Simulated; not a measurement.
# S3Ni6Bi4, a composed functional: a self-consistent calculation at fixed positions

Program: an electronic-structure code (development build), plane waves with its own PAW datasets. The cell is a crystal's, with a point defect. It was generated, and needn't be a real material.

## Input

Lengths are in Å, energies in eV and positions fractional. Keys for the starting density, mixing and convergence are left out.

```yaml
crystal:
  lattice:
    - [5.571333, 4.019559, -0.016757]
    - [5.587186, -4.041291, -0.015114]
    - [-0.038, -4.029119, -5.909648]
  atoms:
    - { symbol: S, position: [0.076691, 0.675968, 0.842527] }
    - { symbol: S, position: [0.515423, 0.245358, 0.814123] }
    - { symbol: S, position: [0.936694, 0.304916, 0.200669] }
    - { symbol: Ni, position: [0.996808, 0.990478, 0.49411] }
    - { symbol: Ni, position: [0.524449, 0.501134, 0.524216] }
    - { symbol: Bi, position: [0.478621, 0.228875, 0.273362] }
    - { symbol: Bi, position: [0.451984, 0.80488, 0.683737] }
    - { symbol: Ni, position: [0.224426, 0.014182, 0.211658] }
    - { symbol: Ni, position: [0.77515, 0.978685, 0.798253] }
    - { symbol: Bi, position: [0.988017, 0.237652, 0.727437] }
    - { symbol: Bi, position: [0.022456, 0.742202, 0.248781] }
    - { symbol: Ni, position: [0.764034, 0.736262, 0.491162] }
    - { symbol: Ni, position: [0.229919, 0.279891, 0.498193] }
kpoints:
  mp_grid: { grid: [3, 3, 3], shift: [0.5, 0.0, 0.5] }
magnetization:
  spin_polarized: false
scf:
  occupations: { method: fermi_dirac }
  lower_state_search: "off"
hamiltonian:
  pseudopotentials: { kind: paw }
  xc: { exchange: slater, correlation: none }
basis:
  ecutwfc: 420
```

## Result

- Free energy: -84139.5493 eV per cell, -6472.2730 eV per atom (its zero depends on the PAW datasets)
- Energy extrapolated to zero smearing: -84139.4327 eV per cell
- Valence electrons: 186
- k-points at the start of the run: 14
- Spin: not polarised

Electrons near each atom are the smooth valence density's integral over a sphere (radii in Å: S 1.32, Ni 1.38, Bi 1.40). The spheres may overlap, only waves up to 11 Å⁻¹ are summed, and the values aren't ionic charges.

| Atom | Electrons |
|---|---|
| S 1 | 5.18 |
| S 2 | 5.30 |
| S 3 | 5.24 |
| Ni 4 | 17.69 |
| Ni 5 | 17.55 |
| Bi 6 | 12.75 |
| Bi 7 | 12.83 |
| Ni 8 | 17.58 |
| Ni 9 | 17.82 |
| Bi 10 | 12.81 |
| Bi 11 | 12.82 |
| Ni 12 | 17.37 |
| Ni 13 | 17.79 |

Long-wave Fourier components of the smooth valence density, as its integral over the cell times exp(-iG·r), in electrons:

| h k l | d, Å | Re | Im |
|---|---|---|---|
| 0 0 1 | 5.911 | -59.6 | 3.31 |
| 0 1 0 | 5.735 | 30.7 | -3.43 |
| 0 1 1 | 5.719 | 5.14 | -2.78 |
| 1 0 -1 | 5.717 | 32.9 | 6.15 |
| 1 0 0 | 5.705 | 13.3 | -2.99 |
| 1 1 0 | 5.579 | 1.21 | 4.04 |
| 1 1 -1 | 4.067 | 1.28 | 2.74 |
| 1 1 1 | 4.047 | 1.27 | 12.7 |
| 1 -1 -1 | 4.030 | 0.02 | -0.56 |
| 0 1 -1 | 3.381 | 12.3 | -1.85 |
| 1 0 -2 | 3.376 | 10.5 | 0.61 |
| 0 1 2 | 3.371 | -28.1 | 10.4 |
| 1 0 1 | 3.369 | -23.0 | -5.88 |
| 1 -1 0 | 3.331 | 51.8 | -4.97 |

This state isn't known to be the ground state.
